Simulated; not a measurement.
# Cu2La3Zn2P4, r2SCAN +U: a self-consistent calculation at fixed positions

Program: an electronic-structure code (development build), plane waves with its own PAW datasets. The cell is a known structure type with other elements put in, then strained and with its atoms displaced. It was generated, and needn't be a real material.

## Input

Lengths are in Å, energies in eV and positions fractional. Keys for the starting density, mixing and convergence are left out.

```yaml
crystal:
  lattice:
    - [4.190939, 0.000429, 0.000995]
    - [-2.095098, 3.636771, -0.001562]
    - [0.003648, -0.004506, 15.399108]
  atoms:
    - { symbol: Cu, position: [0.328684, 0.67284, 0.133068] }
    - { symbol: Cu, position: [0.659612, 0.308904, 0.860448] }
    - { symbol: La, position: [0.006478, 0.984424, 0.005736] }
    - { symbol: Zn, position: [0.321912, 0.665774, 0.56115] }
    - { symbol: Zn, position: [0.649863, 0.334036, 0.436938] }
    - { symbol: La, position: [0.007815, 0.008131, 0.275201] }
    - { symbol: La, position: [0.008911, 0.004153, 0.726109] }
    - { symbol: P, position: [0.352224, 0.678808, 0.865383] }
    - { symbol: P, position: [0.685468, 0.338739, 0.139898] }
    - { symbol: P, position: [0.335507, 0.643419, 0.395483] }
    - { symbol: P, position: [0.666871, 0.341005, 0.608915] }
kpoints:
  mp_grid: { grid: [5, 5, 2], shift: [0.0, 0.5, 0.0] }
magnetization:
  spin_polarized: false
scf:
  occupations: { method: fermi_dirac }
  lower_state_search: "off"
hamiltonian:
  pseudopotentials: { kind: paw }
  xc: r2scan
  hubbard:
    projectors: all-electron-ortho-atomic
    sites: [{ species: Cu, l: d, u_eff: 1.01 }]
basis:
  ecutwfc: 500
```

## Result

- Free energy: -41754.7584 eV per cell, -3795.8871 eV per atom (its zero depends on the PAW datasets)
- Energy extrapolated to zero smearing: -41754.6453 eV per cell
- Valence electrons: 115
- k-points at the start of the run: 26
- Spin: not polarised

Electrons near each atom are the smooth valence density's integral over a sphere (radii in Å: Cu 1.40, La 1.40, Zn 1.40, P 1.39). The spheres may overlap, only waves up to 11 Å⁻¹ are summed, and the values aren't ionic charges.

| Atom | Electrons |
|---|---|
| Cu 1 | 18.72 |
| Cu 2 | 18.69 |
| La 3 | 8.18 |
| Zn 4 | 11.23 |
| Zn 5 | 11.25 |
| La 6 | 8.17 |
| La 7 | 8.19 |
| P 8 | 4.58 |
| P 9 | 4.61 |
| P 10 | 4.64 |
| P 11 | 4.62 |

Eigenvalues of the Hubbard occupation matrices (for one spin):

- Cu 1 3d: 0.96 0.97 0.97 0.98 0.98
- Cu 2 3d: 0.96 0.97 0.97 0.98 0.98

Long-wave Fourier components of the smooth valence density, as its integral over the cell times exp(-iG·r), in electrons:

| h k l | d, Å | Re | Im |
|---|---|---|---|
| 0 0 1 | 15.399 | 8.80 | 0.01 |
| 0 0 2 | 7.700 | 3.13 | -0.54 |
| 0 0 3 | 5.133 | -26.0 | -2.64 |
| 0 0 4 | 3.850 | -25.8 | -2.89 |
| 0 1 0 | 3.637 | -12.1 | -0.66 |
| 1 0 0 | 3.632 | -14.8 | -1.87 |
| 1 -1 0 | 3.631 | -16.0 | -0.99 |
| 0 1 -1 | 3.540 | -10.3 | -0.53 |
| 0 1 1 | 3.539 | 18.8 | 1.97 |
| 1 0 1 | 3.535 | -11.6 | -0.91 |
| 1 -1 1 | 3.535 | 12.7 | -0.59 |
| 1 0 -1 | 3.535 | 16.0 | 0.96 |
| 1 -1 -1 | 3.534 | -13.3 | 1.92 |
| 0 1 -2 | 3.289 | -39.9 | 0.98 |

This state isn't known to be the ground state.
